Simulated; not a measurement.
# Ge4Mg4Ni4, a composed functional: a self-consistent calculation at fixed positions

Program: an electronic-structure code (development build), plane waves with its own PAW datasets. The cell is a crystal's, with a point defect. It was generated, and needn't be a real material.

## Input

Lengths are in Å, energies in eV and positions fractional. Keys for the starting density, mixing and convergence are left out.

```yaml
crystal:
  lattice:
    - [6.497942, 0.286075, -0.206425]
    - [0.179912, 3.960709, -0.148621]
    - [-0.22136, -0.253418, 6.894687]
  atoms:
    - { symbol: Ge, position: [0.007161, 0.243385, 0.691472] }
    - { symbol: Mg, position: [0.492769, 0.751249, 0.191107] }
    - { symbol: Mg, position: [0.503562, 0.242328, 0.81943] }
    - { symbol: Mg, position: [0.991739, 0.753802, 0.309878] }
    - { symbol: Ni, position: [0.346579, 0.252405, 0.440254] }
    - { symbol: Ni, position: [0.156273, 0.752351, 0.941869] }
    - { symbol: Ni, position: [0.842704, 0.248666, 0.044201] }
    - { symbol: Ni, position: [0.654896, 0.747695, 0.551824] }
    - { symbol: Ge, position: [0.211991, 0.255869, 0.111587] }
    - { symbol: Ge, position: [0.290121, 0.750872, 0.61686] }
    - { symbol: Mg, position: [0.712418, 0.243993, 0.382145] }
    - { symbol: Ge, position: [0.794586, 0.753415, 0.88286] }
kpoints:
  mp_grid: { grid: [3, 5, 3], shift: [0.0, 0.5, 0.0] }
magnetization:
  spin_polarized: false
scf:
  occupations: { method: fermi_dirac, width: 0.0103 }
  lower_state_search: "off"
hamiltonian:
  pseudopotentials: { kind: paw }
  xc: { exchange: rpw86, correlation: pbe }
basis:
  ecutwfc: 420
```

## Result

- Free energy: -48508.4538 eV per cell, -4042.3711 eV per atom (its zero depends on the PAW datasets)
- Energy extrapolated to zero smearing: -48508.4529 eV per cell
- Valence electrons: 168
- k-points at the start of the run: 23
- Spin: not polarised

Electrons near each atom are the smooth valence density's integral over a sphere (radii in Å: Ge 1.40, Mg 1.40, Ni 1.38). The spheres may overlap, only waves up to 11 Å⁻¹ are summed, and the values aren't ionic charges.

| Atom | Electrons |
|---|---|
| Ge 1 | 12.88 |
| Mg 2 | 9.16 |
| Mg 3 | 9.12 |
| Mg 4 | 9.07 |
| Ni 5 | 17.87 |
| Ni 6 | 17.96 |
| Ni 7 | 17.96 |
| Ni 8 | 17.82 |
| Ge 9 | 13.37 |
| Ge 10 | 13.29 |
| Mg 11 | 9.53 |
| Ge 12 | 13.39 |

Long-wave Fourier components of the smooth valence density, as the integral over the cell of the density times exp(-iG·r), in electrons:

| h k l | d, Å | Re | Im |
|---|---|---|---|
| 0 0 1 | 6.871 | 2.50 | 6.55 |
| 1 0 0 | 6.470 | 4.35 | -3.75 |
| 1 0 -1 | 4.855 | 30.3 | -2.24 |
| 1 0 1 | 4.578 | 25.8 | 6.38 |
| 0 1 0 | 3.942 | 1.18 | 0.02 |
| 0 1 -1 | 3.527 | 14.9 | -3.44 |
| 1 1 0 | 3.502 | -2.32 | -2.35 |
| 0 0 2 | 3.436 | 26.2 | -0.77 |
| 0 1 1 | 3.320 | -13.8 | -1.69 |
| 1 1 -1 | 3.247 | 13.9 | -0.64 |
| 1 -1 0 | 3.245 | 3.14 | 3.66 |
| 2 0 0 | 3.235 | -22.2 | 2.48 |
| 1 0 -2 | 3.111 | 5.71 | 2.03 |
| 1 1 1 | 3.008 | 19.8 | 4.99 |

This state isn't known to be the ground state. Spin polarisation was switched off, and a magnetic state may lie much lower.
